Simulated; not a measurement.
# Fe2C2O6SrGaHSi, a composed functional: a self-consistent calculation at fixed positions

Program: an electronic-structure code (development build), plane waves with its own PAW datasets. The cell is a stack of two films. It was generated, and needn't be a real material.

## Input

Lengths are in Å, energies in eV and positions fractional. Keys for the starting density, mixing and convergence are left out.

```yaml
crystal:
  lattice:
    - [4.794192, 0.001489, 0.014889]
    - [0.001521, 4.87698, 0.001568]
    - [0.023555, 0.002431, 7.583189]
  atoms:
    - { symbol: Fe, position: [0.466561, 0.835013, 0.179468] }
    - { symbol: Fe, position: [0.962674, 0.353817, 0.1815] }
    - { symbol: C, position: [0.974424, 0.735614, 0.411006] }
    - { symbol: C, position: [0.453507, 0.260291, 0.445137] }
    - { symbol: O, position: [0.331159, 0.505796, 0.07118] }
    - { symbol: O, position: [0.23585, 0.774284, 0.419634] }
    - { symbol: O, position: [0.826212, 0.690351, 0.302382] }
    - { symbol: O, position: [0.596508, 0.155832, 0.299328] }
    - { symbol: O, position: [0.175609, 0.265723, 0.418211] }
    - { symbol: O, position: [0.126804, 0.009029, 0.07183] }
    - { symbol: Sr, position: [0.17232, 0.946598, 0.766214] }
    - { symbol: Ga, position: [0.712227, 0.465069, 0.607237] }
    - { symbol: H, position: [0.08837, 0.462833, 0.608588] }
    - { symbol: Si, position: [0.595803, 0.435, 0.906338] }
kpoints:
  mp_grid: { grid: [4, 4, 3], shift: [0.5, 0.5, 0.0] }
magnetization:
  spin_polarized: false
scf:
  occupations: { method: fermi_dirac }
  lower_state_search: "off"
hamiltonian:
  pseudopotentials: { kind: paw }
  xc:
    exchange: { pbe: { weight: 1.0, kappa: 0.455, mu: 0.1595 } }
    correlation: pbe
basis:
  ecutwfc: 420
```

## Result

- Free energy: -20652.7321 eV per cell, -1475.1952 eV per atom (its zero depends on the PAW datasets)
- Energy extrapolated to zero smearing: -20652.5417 eV per cell
- Valence electrons: 104
- k-points at the start of the run: 24
- Spin: not polarised

Electrons near each atom are the smooth valence density's integral over a sphere (radii in Å: Fe 1.40, C 1.06, O 0.95, Sr 1.40, Ga 1.40, H 0.66, Si 1.40). The spheres may overlap, only waves up to 11 Å⁻¹ are summed, and the values aren't ionic charges.

| Atom | Electrons |
|---|---|
| Fe 1 | 15.97 |
| Fe 2 | 15.66 |
| C 3 | 5.99 |
| C 4 | 4.60 |
| O 5 | 5.64 |
| O 6 | 5.90 |
| O 7 | 6.23 |
| O 8 | 5.79 |
| O 9 | 5.81 |
| O 10 | 5.52 |
| Sr 11 | 8.04 |
| Ga 12 | 12.29 |
| H 13 | 0.57 |
| Si 14 | 3.50 |

Long-wave Fourier components of the smooth valence density, as its integral over the cell times exp(-iG·r), in electrons:

| h k l | d, Å | Re | Im |
|---|---|---|---|
| 0 0 1 | 7.583 | -3.44 | -33.3 |
| 0 1 0 | 4.877 | -7.63 | -0.01 |
| 1 0 0 | 4.794 | 1.58 | -5.44 |
| 0 1 1 | 4.103 | 8.60 | 0.10 |
| 0 1 -1 | 4.101 | 5.67 | 3.66 |
| 1 0 1 | 4.064 | -2.64 | -7.73 |
| 1 0 -1 | 4.041 | 1.89 | -8.25 |
| 0 0 2 | 3.792 | -12.1 | -17.0 |
| 1 1 0 | 3.420 | 0.31 | -26.6 |
| 1 -1 0 | 3.418 | -11.6 | -6.68 |
| 1 1 1 | 3.123 | -3.42 | 9.25 |
| 1 -1 1 | 3.121 | 18.1 | 32.2 |
| 1 1 -1 | 3.112 | 7.16 | -22.7 |
| 1 -1 -1 | 3.111 | -21.2 | 2.55 |

This state isn't known to be the ground state.
